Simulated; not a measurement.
# La4Si8Rh4, r2SCAN: a self-consistent calculation at fixed positions

Program: an electronic-structure code (development build), plane waves with its own PAW datasets. The cell is a known structure type with other elements put in, at an estimated volume. It was generated, and needn't be a real material.

## Input

Lengths are in Å, energies in eV and positions fractional. Keys for the starting density, mixing and convergence are left out.

```yaml
crystal:
  lattice:
    - [6.72531501, 0.0, 0.0]
    - [0.0, 4.30219231, 0.0]
    - [0.0, 0.0, 10.17241351]
  atoms:
    - { symbol: La, position: [0.2385, 0.25, 0.3181] }
    - { symbol: La, position: [0.2615, 0.75, 0.8181] }
    - { symbol: La, position: [0.7385, 0.25, 0.1819] }
    - { symbol: La, position: [0.7615, 0.75, 0.6819] }
    - { symbol: Si, position: [0.2318, 0.25, 0.0282] }
    - { symbol: Si, position: [0.2682, 0.75, 0.5282] }
    - { symbol: Si, position: [0.7318, 0.25, 0.4718] }
    - { symbol: Si, position: [0.7682, 0.75, 0.9718] }
    - { symbol: Rh, position: [0.5832, 0.25, 0.9008] }
    - { symbol: Rh, position: [0.9168, 0.75, 0.4008] }
    - { symbol: Rh, position: [0.0832, 0.25, 0.5992] }
    - { symbol: Rh, position: [0.4168, 0.75, 0.0992] }
    - { symbol: Si, position: [0.9573, 0.25, 0.8413] }
    - { symbol: Si, position: [0.5427, 0.75, 0.3413] }
    - { symbol: Si, position: [0.4573, 0.25, 0.6587] }
    - { symbol: Si, position: [0.0427, 0.75, 0.1587] }
kpoints:
  mp_grid: { grid: [3, 4, 2], shift: [0.5, 0.0, 0.5] }
magnetization:
  spin_polarized: false
scf:
  occupations: { method: fermi_dirac }
  lower_state_search: "off"
hamiltonian:
  pseudopotentials: { kind: paw }
  xc: r2scan
basis:
  ecutwfc: 500
```

## Result

- Free energy: -55843.4832 eV per cell, -3490.2177 eV per atom (its zero depends on the PAW datasets)
- Energy extrapolated to zero smearing: -55843.4358 eV per cell
- Valence electrons: 144
- k-points at the start of the run: 6
- Spin: not polarised

Electrons near each atom are the smooth valence density's integral over a sphere (radii in Å: La 1.40, Si 1.40, Rh 1.40). The spheres may overlap, only waves up to 11 Å⁻¹ are summed, and the values aren't ionic charges.

| Atom | Electrons |
|---|---|
| La 1 | 8.38 |
| La 2 | 8.38 |
| La 3 | 8.38 |
| La 4 | 8.38 |
| Si 5 | 3.36 |
| Si 6 | 3.36 |
| Si 7 | 3.36 |
| Si 8 | 3.36 |
| Rh 9 | 16.37 |
| Rh 10 | 16.37 |
| Rh 11 | 16.37 |
| Rh 12 | 16.37 |
| Si 13 | 3.40 |
| Si 14 | 3.40 |
| Si 15 | 3.40 |
| Si 16 | 3.40 |

Long-wave Fourier components of the smooth valence density, as the integral over the cell of the density times exp(-iG·r), in electrons:

| h k l | d, Å | Re | Im |
|---|---|---|---|
| 1 0 1 | 5.610 | -35.5 | 0.00 |
| 1 0 -1 | 5.610 | -35.5 | 0.00 |
| 0 0 2 | 5.086 | 4.03 | 0.00 |
| 1 0 2 | 4.057 | -11.2 | 0.00 |
| 1 0 -2 | 4.057 | 11.2 | 0.00 |
| 0 1 1 | 3.962 | 13.9 | 0.00 |
| 0 1 -1 | 3.962 | -13.9 | 0.00 |
| 1 1 1 | 3.414 | 22.4 | 0.00 |
| 1 1 -1 | 3.414 | 22.4 | 0.00 |
| 1 -1 1 | 3.414 | -22.4 | 0.00 |
| 1 -1 -1 | 3.414 | -22.4 | 0.00 |
| 2 0 0 | 3.363 | 3.94 | 0.00 |
| 2 0 1 | 3.193 | 18.2 | 0.00 |
| 2 0 -1 | 3.193 | -18.2 | 0.00 |

This state isn't known to be the ground state.
